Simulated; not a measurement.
# Hg3Sr3O6, LDA: a self-consistent calculation at fixed positions

Program: an electronic-structure code (development build), plane waves with its own PAW datasets. The cell is a known structure type with other elements put in, at an estimated volume, with no exact symmetry. It was generated, and needn't be a real material.

## Input

Lengths are in Å, energies in eV and positions fractional. Keys for the starting density, mixing and convergence are left out.

```yaml
crystal:
  lattice:
    - [3.83613267, -0.00054386, -0.0029564]
    - [-1.91853704, 3.30670832, -0.00805089]
    - [-0.01464678, -0.05451175, 18.96650711]
  atoms:
    - { symbol: Hg, position: [0.374533, 0.994602, 0.66443] }
    - { symbol: Hg, position: [0.002135, 0.375279, 0.335066] }
    - { symbol: Hg, position: [0.636867, 0.639654, 0.997289] }
    - { symbol: Sr, position: [0.370942, 0.995059, 0.164853] }
    - { symbol: Sr, position: [0.986921, 0.361332, 0.835178] }
    - { symbol: Sr, position: [0.630609, 0.628645, 0.499616] }
    - { symbol: O, position: [0.629255, 0.641852, 0.10464] }
    - { symbol: O, position: [0.378333, 0.01955, 0.767804] }
    - { symbol: O, position: [0.990908, 0.374773, 0.436686] }
    - { symbol: O, position: [0.6459, 0.648349, 0.895364] }
    - { symbol: O, position: [0.008424, 0.369703, 0.230106] }
    - { symbol: O, position: [0.38111, 0.007092, 0.566084] }
kpoints:
  mp_grid: { grid: [5, 5, 1], shift: [0.0, 0.0, 0.5] }
magnetization:
  spin_polarized: false
scf:
  occupations: { method: fermi_dirac }
  lower_state_search: "off"
hamiltonian:
  pseudopotentials: { kind: paw }
  xc: lda
basis:
  ecutwfc: 420
```

## Result

- Free energy: -54236.8979 eV per cell, -4519.7415 eV per atom (its zero depends on the PAW datasets)
- Energy extrapolated to zero smearing: -54236.8979 eV per cell
- Valence electrons: 126
- k-points at the start of the run: 13
- Spin: not polarised

Electrons near each atom are the smooth valence density's integral over a sphere (radii in Å: Hg 1.40, Sr 1.40, O 0.95). The spheres may overlap, only waves up to 11 Å⁻¹ are summed, and the values aren't ionic charges.

| Atom | Electrons |
|---|---|
| Hg 1 | 19.00 |
| Hg 2 | 18.86 |
| Hg 3 | 18.81 |
| Sr 4 | 8.16 |
| Sr 5 | 8.15 |
| Sr 6 | 8.15 |
| O 7 | 5.59 |
| O 8 | 5.62 |
| O 9 | 5.65 |
| O 10 | 5.64 |
| O 11 | 5.60 |
| O 12 | 5.69 |

Long-wave Fourier components of the smooth valence density, as the integral over the cell of the density times exp(-iG·r), in electrons:

| h k l | d, Å | Re | Im |
|---|---|---|---|
| 0 0 1 | 18.966 | -0.34 | 0.38 |
| 0 0 2 | 9.483 | 0.74 | 0.31 |
| 0 0 3 | 6.322 | 16.3 | 1.01 |
| 0 0 4 | 4.742 | -2.33 | 1.32 |
| 0 0 5 | 3.793 | 1.08 | 1.05 |
| 1 -1 0 | 3.319 | -11.4 | 0.80 |
| 1 0 0 | 3.318 | -10.4 | 1.65 |
| 0 1 0 | 3.306 | -9.38 | 1.13 |
| 1 0 -1 | 3.271 | -20.6 | 40.7 |
| 1 -1 1 | 3.270 | 46.9 | 0.70 |
| 1 -1 -1 | 3.268 | 7.48 | 0.70 |
| 1 0 1 | 3.266 | -3.74 | -5.75 |
| 0 1 -1 | 3.260 | -2.49 | -5.45 |
| 0 1 1 | 3.254 | -20.9 | 41.0 |

This state isn't known to be the ground state.
